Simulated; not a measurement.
# TmRh3Os, HSE06: a self-consistent calculation at fixed positions

Program: an electronic-structure code (development build), plane waves with its own PAW datasets. The cell is a known structure type with other elements put in, at an estimated volume. It was generated, and needn't be a real material.

## Input

Lengths are in Å, energies in eV and positions fractional. Keys for the starting density, mixing and convergence are left out.

```yaml
crystal:
  lattice:
    - [4.325802, 0.0, 0.0]
    - [0.0, 4.325802, 0.0]
    - [0.0, 0.0, 4.325802]
  atoms:
    - { symbol: Tm, position: [0.0, 0.0, 0.0] }
    - { symbol: Rh, position: [0.0, 0.5, 0.5] }
    - { symbol: Rh, position: [0.5, 0.0, 0.5] }
    - { symbol: Rh, position: [0.5, 0.5, 0.0] }
    - { symbol: Os, position: [0.5, 0.5, 0.5] }
kpoints:
  mp_grid: { grid: [3, 3, 3], shift: [0, 0, 0] }
magnetization:
  spin_polarized: false
scf:
  occupations: { method: fermi_dirac }
hamiltonian:
  pseudopotentials: { kind: paw }
  xc: hse06
basis:
  ecutwfc: 420
```

## Result

The hybrid ran on the mesh above. Its free energy and density were then corrected to a 4×4×4 mesh, by adding the change that a PBE run showed between the two meshes.

- Free energy: -43503.3965 eV per cell, -8700.6793 eV per atom (its zero depends on the PAW datasets)
- Valence electrons: 90
- Spin: not polarised

Electrons near each atom are the smooth valence density's integral over a sphere (radii in Å: Tm 1.40, Rh 1.40, Os 1.40). The spheres may overlap, only waves up to 11 Å⁻¹ are summed, and the values aren't ionic charges.

| Atom | Electrons |
|---|---|
| Tm 1 | 20.79 |
| Rh 2 | 17.16 |
| Rh 3 | 17.16 |
| Rh 4 | 17.16 |
| Os 5 | 16.93 |

Long-wave Fourier components of the smooth valence density, as its integral over the cell times exp(-iG·r), in electrons:

| h k l | d, Å | Re | Im |
|---|---|---|---|
| 0 0 1 | 4.326 | -6.85 | 0.00 |
| 0 1 0 | 4.326 | -6.85 | 0.00 |
| 1 0 0 | 4.326 | -6.84 | 0.00 |
| 0 1 1 | 3.059 | 14.1 | 0.00 |
| 0 1 -1 | 3.059 | 14.1 | 0.00 |
| 1 0 1 | 3.059 | 14.1 | 0.00 |
| 1 0 -1 | 3.059 | 14.1 | 0.00 |
| 1 1 0 | 3.059 | 14.1 | 0.00 |
| 1 -1 0 | 3.059 | 14.1 | 0.00 |
| 1 1 1 | 2.498 | 33.6 | 0.00 |
| 1 1 -1 | 2.498 | 33.6 | 0.00 |
| 1 -1 1 | 2.498 | 33.6 | 0.00 |
| 1 -1 -1 | 2.498 | 33.6 | 0.00 |
| 0 0 2 | 2.163 | 40.8 | 0.00 |

This state isn't known to be the ground state.
